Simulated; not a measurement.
# Bi2O6B2, PBE: a self-consistent calculation at fixed positions

Program: an electronic-structure code (development build), plane waves with its own PAW datasets. The cell is a known structure type with other elements put in, at an estimated volume. It was generated, and needn't be a real material.

## Input

Lengths are in Å, energies in eV and positions fractional. Keys for the starting density, mixing and convergence are left out.

```yaml
crystal:
  lattice:
    - [2.466, 4.271232, 0.0]
    - [-2.466, 4.271232, 0.0]
    - [-2.466, 1.423741, 5.263719]
  atoms:
    - { symbol: Bi, position: [0.0, 0.0, 0.0] }
    - { symbol: Bi, position: [0.5, 0.0, 0.5] }
    - { symbol: O, position: [0.9638, 0.7862, 0.75] }
    - { symbol: O, position: [0.25, 0.2138, 0.75] }
    - { symbol: O, position: [0.5362, 0.5, 0.75] }
    - { symbol: O, position: [0.0362, 0.2138, 0.25] }
    - { symbol: O, position: [0.75, 0.7862, 0.25] }
    - { symbol: O, position: [0.4638, 0.5, 0.25] }
    - { symbol: B, position: [0.25, 0.5, 0.75] }
    - { symbol: B, position: [0.75, 0.5, 0.25] }
kpoints:
  mp_grid: { grid: [5, 5, 4], shift: [0.0, 0.5, 0.0] }
magnetization:
  spin_polarized: false
scf:
  occupations: { method: gaussian, width: 0.0844 }
  lower_state_search: "off"
hamiltonian:
  pseudopotentials: { kind: paw }
  xc: pbe
basis:
  ecutwfc: 420
```

## Result

- Free energy: -28510.6230 eV per cell, -2851.0623 eV per atom (its zero depends on the PAW datasets)
- Energy extrapolated to zero smearing: -28510.6230 eV per cell
- Valence electrons: 72
- k-points at the start of the run: 33
- Spin: not polarised

Electrons near each atom are the smooth valence density's integral over a sphere (radii in Å: Bi 1.40, O 0.95, B 1.15). The spheres may overlap, only waves up to 11 Å⁻¹ are summed, and the values aren't ionic charges.

| Atom | Electrons |
|---|---|
| Bi 1 | 12.97 |
| Bi 2 | 12.97 |
| O 3 | 5.90 |
| O 4 | 5.90 |
| O 5 | 5.90 |
| O 6 | 5.90 |
| O 7 | 5.90 |
| O 8 | 5.90 |
| B 9 | 4.92 |
| B 10 | 4.92 |

Long-wave Fourier components of the smooth valence density, as the integral over the cell of the density times exp(-iG·r), in electrons:

| h k l | d, Å | Re | Im |
|---|---|---|---|
| 0 1 0 | 3.757 | 10.4 | 0.00 |
| 1 0 -1 | 3.757 | 10.4 | 0.00 |
| 1 1 1 | 3.757 | 10.4 | 0.00 |
| 0 1 2 | 2.899 | 22.3 | 0.00 |
| 1 0 1 | 2.899 | 22.3 | 0.00 |
| 1 1 -1 | 2.899 | 22.3 | 0.00 |
| 0 0 2 | 2.632 | -13.0 | 0.00 |
| 1 2 1 | 2.466 | 3.59 | 0.00 |
| 1 -1 -1 | 2.466 | 3.59 | 0.00 |
| 2 1 0 | 2.466 | 3.59 | 0.00 |
| 1 -1 0 | 2.233 | 16.8 | 0.00 |
| 1 -1 -2 | 2.233 | -16.8 | 0.00 |
| 2 1 1 | 2.233 | -16.8 | 0.00 |
| 1 2 0 | 2.233 | -16.8 | 0.00 |

This state isn't known to be the ground state.
